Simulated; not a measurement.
# CH2F2, r2SCAN: a self-consistent calculation at fixed positions

Program: an electronic-structure code (development build), plane waves with its own PAW datasets. The system is an isolated atom, molecule or cluster in a periodic box.

## Input

Lengths are in Å, energies in eV and positions fractional. Keys for the starting density, mixing and convergence are left out.

```yaml
crystal:
  lattice:
    - [10.009526, 0.0, 0.0]
    - [0.0, 10.041066, 0.0]
    - [0.0, 0.0, 10.035321]
  atoms:
    - { symbol: C, position: [0.491330462, 0.513597381, 0.493270042] }
    - { symbol: H, position: [0.534748311, 0.471584514, 0.582178286] }
    - { symbol: H, position: [0.418898453, 0.582417346, 0.526676118] }
    - { symbol: F, position: [0.581101547, 0.576825023, 0.421679952] }
    - { symbol: F, position: [0.437118859, 0.417582654, 0.417821714] }
kpoints:
  mp_grid: { grid: [1, 1, 1], shift: [0.0, 0.0, 0.0] }
magnetization:
  spin_polarized: false
scf:
  occupations: { method: gaussian, width: 0.0354 }
  lower_state_search: "off"
hamiltonian:
  pseudopotentials: { kind: paw }
  xc: r2scan
basis:
  ecutwfc: 500
```

## Result

- Free energy: -1902.1857 eV per cell, -380.4371 eV per atom (its zero depends on the PAW datasets)
- Energy extrapolated to zero smearing: -1902.1857 eV per cell
- Valence electrons: 20
- k-points at the start of the run: 1
- Spin: not polarised

Electrons near each atom are the smooth valence density's integral over a sphere (radii in Å: C 1.06, H 0.66, F 0.96). The spheres may overlap, only waves up to 11 Å⁻¹ are summed, and the values aren't ionic charges.

| Atom | Electrons |
|---|---|
| C 1 | 5.52 |
| H 2 | 0.92 |
| H 3 | 0.95 |
| F 4 | 6.92 |
| F 5 | 6.89 |

Long-wave Fourier components of the smooth valence density, as its integral over the cell times exp(-iG·r), in electrons:

| h k l | d, Å | Re | Im |
|---|---|---|---|
| 0 1 0 | 10.041 | -17.5 | 0.37 |
| 0 0 1 | 10.035 | -17.5 | -6.30 |
| 1 0 0 | 10.009 | -17.8 | 0.27 |
| 0 1 1 | 7.098 | 15.2 | 4.92 |
| 0 1 -1 | 7.098 | 15.5 | -5.78 |
| 1 1 0 | 7.089 | 13.0 | -0.45 |
| 1 -1 0 | 7.089 | 18.2 | -0.13 |
| 1 0 1 | 7.087 | 15.8 | 5.29 |
| 1 0 -1 | 7.087 | 15.3 | -5.69 |
| 1 1 1 | 5.790 | -11.5 | -2.81 |
| 1 1 -1 | 5.790 | -11.5 | 3.72 |
| 1 -1 1 | 5.790 | -16.3 | -6.06 |
| 1 -1 -1 | 5.790 | -15.4 | 6.02 |
| 0 2 0 | 5.021 | 11.2 | -0.70 |

This state isn't known to be the ground state.
